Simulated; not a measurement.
# Si2Y, PBEsol: a self-consistent calculation at fixed positions

Program: an electronic-structure code (development build), plane waves with its own PAW datasets. The cell is a crystal's, with a point defect. It was generated, and needn't be a real material.

## Input

Lengths are in Å, energies in eV and positions fractional. Keys for the starting density, mixing and convergence are left out.

```yaml
crystal:
  lattice:
    - [-2.64891, 0.058502, 2.770968]
    - [2.666886, 0.026993, 2.788944]
    - [-0.031509, 5.521057, 0.085495]
  atoms:
    - { symbol: Si, position: [0.950959, 0.92848, 0.507563] }
    - { symbol: Si, position: [0.473239, 0.401132, 0.040151] }
    - { symbol: "Y", position: [0.941945, 0.982723, 0.981018] }
kpoints:
  mp_grid: { grid: [5, 5, 3], shift: [0.0, 0.5, 0.5] }
magnetization:
  spin_polarized: false
scf:
  occupations: { method: fermi_dirac }
  lower_state_search: "off"
hamiltonian:
  pseudopotentials: { kind: paw }
  xc: pbesol
basis:
  ecutwfc: 420
```

## Result

- Free energy: -5035.0708 eV per cell, -1678.3569 eV per atom (its zero depends on the PAW datasets)
- Energy extrapolated to zero smearing: -5035.0184 eV per cell
- Valence electrons: 19
- k-points at the start of the run: 38
- Spin: not polarised

Electrons near each atom are the smooth valence density's integral over a sphere (radii in Å: Si 1.40, Y 1.40). The spheres may overlap, only waves up to 11 Å⁻¹ are summed, and the values aren't ionic charges.

| Atom | Electrons |
|---|---|
| Si 1 | 2.78 |
| Si 2 | 3.24 |
| Y 3 | 9.24 |

Long-wave Fourier components of the smooth valence density, as its integral over the cell times exp(-iG·r), in electrons:

| h k l | d, Å | Re | Im |
|---|---|---|---|
| 0 0 1 | 5.519 | 8.51 | 0.46 |
| 0 1 0 | 3.855 | 6.84 | 0.39 |
| 1 0 0 | 3.828 | 6.14 | 2.66 |
| 1 0 1 | 3.190 | 2.68 | 2.44 |
| 0 1 1 | 3.179 | 3.31 | 0.33 |
| 0 1 -1 | 3.141 | 3.87 | -1.50 |
| 1 0 -1 | 3.103 | 3.26 | 0.55 |
| 1 1 0 | 2.779 | 5.35 | 3.28 |
| 0 0 2 | 2.759 | 6.02 | 0.59 |
| 1 -1 0 | 2.658 | 5.52 | 0.67 |
| 1 1 1 | 2.513 | 3.43 | 2.31 |
| 1 1 -1 | 2.452 | 3.72 | 1.41 |
| 1 -1 1 | 2.406 | 3.47 | 1.26 |
| 1 -1 -1 | 2.384 | 3.71 | 0.31 |

This state isn't known to be the ground state.
